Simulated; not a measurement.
# Fe2Cs2S4, LDA with spin-orbit coupling: a self-consistent calculation at fixed positions

Program: an electronic-structure code (development build), plane waves with its own PAW datasets. The cell is a known structure type with other elements put in, then strained and with its atoms displaced. It was generated, and needn't be a real material.

## Input

Lengths are in Å, energies in eV and positions fractional. Keys for the starting density, mixing and convergence are left out.

```yaml
crystal:
  lattice:
    - [3.457577, 5.980836, -0.041494]
    - [3.730371, -6.148868, -0.020305]
    - [2.070531, -0.038283, -5.222987]
  atoms:
    - { symbol: Fe, position: [0.013038, 0.00038, 0.776723], spin: 4, spin_axis: [0.36852, -0.00681, -0.9296] }
    - { symbol: Fe, position: [0.025317, 0.002782, 0.246408], spin: -4, spin_axis: [0.36852, -0.00681, -0.9296] }
    - { symbol: Cs, position: [0.333457, 0.612475, 0.764321] }
    - { symbol: Cs, position: [0.647335, 0.35443, 0.249931] }
    - { symbol: S, position: [0.297289, 0.095589, 0.92044] }
    - { symbol: S, position: [0.906648, 0.687325, 0.605322] }
    - { symbol: S, position: [0.675577, 0.88645, 0.10765] }
    - { symbol: S, position: [0.134974, 0.298409, 0.411704] }
kpoints:
  mp_grid: { grid: [3, 3, 4], shift: [0.5, 0.0, 0.5] }
magnetization:
  noncollinear: true
  spin_orbit: true
scf:
  occupations: { method: fermi_dirac }
hamiltonian:
  pseudopotentials: { kind: paw_fr }
  xc: lda
basis:
  ecutwfc: 420
```

## Result

- Free energy: -23342.0305 eV per cell, -2917.7538 eV per atom (its zero depends on the PAW datasets)
- Energy extrapolated to zero smearing: -23342.0120 eV per cell
- Valence electrons: 74
- k-points at the start of the run: 36
- Spin: spinor wavefunctions
- Total spin moment of the cell: about (0.0, 0.0, 0.0) μB

Electrons near each atom are the smooth valence density's integral over a sphere (radii in Å: Fe 1.40, Cs 1.40, S 1.32). The spheres may overlap, only waves up to 11 Å⁻¹ are summed, and the values aren't ionic charges. The spin moments are the program's own, under a smooth weight round each atom that overlaps its neighbours', so an atom can show some of a neighbour's spin and they needn't add up to the total.

| Atom | Electrons | Spin moment (x, y, z), μB |
|---|---|---|
| Fe 1 | 15.71 | 0.09, 0.67, -2.65 |
| Fe 2 | 15.71 | -0.09, -0.67, 2.65 |
| Cs 3 | 6.68 | 0.00, 0.00, 0.00 |
| Cs 4 | 6.68 | 0.00, 0.00, 0.00 |
| S 5 | 5.50 | 0.00, 0.00, 0.01 |
| S 6 | 5.19 | 0.00, -0.01, 0.02 |
| S 7 | 5.18 | 0.00, 0.01, -0.03 |
| S 8 | 5.27 | 0.00, 0.00, 0.00 |

Long-wave Fourier components of the smooth valence density, as its integral over the cell times exp(-iG·r), in electrons:

| h k l | d, Å | Re | Im |
|---|---|---|---|
| 1 -1 0 | 6.060 | 32.0 | -3.57 |
| 0 1 0 | 5.944 | 24.2 | -0.88 |
| 1 0 0 | 5.728 | 25.0 | -5.06 |
| 0 0 1 | 5.205 | 3.25 | -0.51 |
| 0 1 1 | 4.789 | 0.50 | -0.98 |
| 1 0 1 | 4.686 | 3.63 | 1.49 |
| 1 -1 1 | 3.957 | 0.06 | -0.23 |
| 1 -1 -1 | 3.941 | 3.66 | 0.41 |
| 1 -2 0 | 3.523 | 29.9 | -2.14 |
| 1 1 1 | 3.455 | 0.24 | -0.91 |
| 0 1 -1 | 3.394 | 14.8 | 1.73 |
| 2 -1 0 | 3.388 | 29.3 | -7.86 |
| 1 0 -1 | 3.347 | -9.57 | -1.59 |
| 1 1 0 | 3.327 | 20.1 | -2.27 |

This state isn't known to be the ground state.
